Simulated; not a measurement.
# InPd2Er, PBE: a self-consistent calculation at fixed positions

Program: an electronic-structure code (development build), plane waves with its own PAW datasets. The cell is strained, with displaced atoms. It was generated, and needn't be a real material.

## Input

Lengths are in Å, energies in eV and positions fractional. Keys for the starting density, mixing and convergence are left out.

```yaml
crystal:
  lattice:
    - [-0.05074, 3.194682, 3.232873]
    - [3.342278, -0.118851, 3.300984]
    - [3.247277, 3.167792, -0.023851]
  atoms:
    - { symbol: In, position: [0.996908, 0.001917, 0.994111] }
    - { symbol: Pd, position: [0.246207, 0.242349, 0.264283] }
    - { symbol: Pd, position: [0.74763, 0.757387, 0.744749] }
    - { symbol: Er, position: [0.495363, 0.504595, 0.519311] }
kpoints:
  mp_grid: { grid: [5, 5, 5], shift: [0.0, 0.0, 0.5] }
magnetization:
  spin_polarized: true
scf:
  occupations: { method: fermi_dirac }
hamiltonian:
  pseudopotentials: { kind: paw }
  xc: pbe
basis:
  ecutwfc: 420
```

## Result

- Free energy: -31633.4686 eV per cell, -7908.3672 eV per atom (its zero depends on the PAW datasets)
- Energy extrapolated to zero smearing: -31633.3922 eV per cell
- Valence electrons: 71
- k-points at the start of the run: 63
- Spin: collinear
- Total spin moment of the cell: about 2.7 μB

Electrons near each atom are the smooth valence density's integral over a sphere (radii in Å: In 1.40, Pd 1.40, Er 1.40). The spheres may overlap, only waves up to 11 Å⁻¹ are summed, and the values aren't ionic charges. The spin moments are the program's own, from other spheres that don't overlap.

| Atom | Electrons | Spin moment, μB |
|---|---|---|
| In 1 | 11.66 | 0.00 |
| Pd 2 | 17.43 | 0.01 |
| Pd 3 | 17.43 | 0.01 |
| Er 4 | 20.14 | 2.64 |

Long-wave Fourier components of the smooth valence density, as its integral over the cell times exp(-iG·r), in electrons:

| h k l | d, Å | Re | Im |
|---|---|---|---|
| 0 1 0 | 3.895 | -6.24 | 0.37 |
| 1 0 0 | 3.789 | -7.36 | -0.30 |
| 0 0 1 | 3.749 | -9.03 | 2.37 |
| 1 1 1 | 3.711 | -7.08 | 2.37 |
| 0 1 1 | 3.317 | -1.68 | -1.41 |
| 1 1 0 | 3.278 | -1.46 | -0.44 |
| 1 0 1 | 3.237 | -1.51 | -0.72 |
| 1 -1 0 | 2.370 | 36.5 | 1.23 |
| 1 2 1 | 2.346 | 35.9 | -1.73 |
| 0 1 -1 | 2.336 | 35.8 | 1.35 |
| 1 0 -1 | 2.317 | 35.4 | 2.53 |
| 2 1 1 | 2.272 | 34.8 | -0.51 |
| 1 1 2 | 2.268 | 34.3 | -2.97 |
| 0 2 1 | 2.031 | -5.84 | 1.92 |

This state isn't known to be the ground state. An open f shell has many self-consistent states, and a run often ends in a higher one.
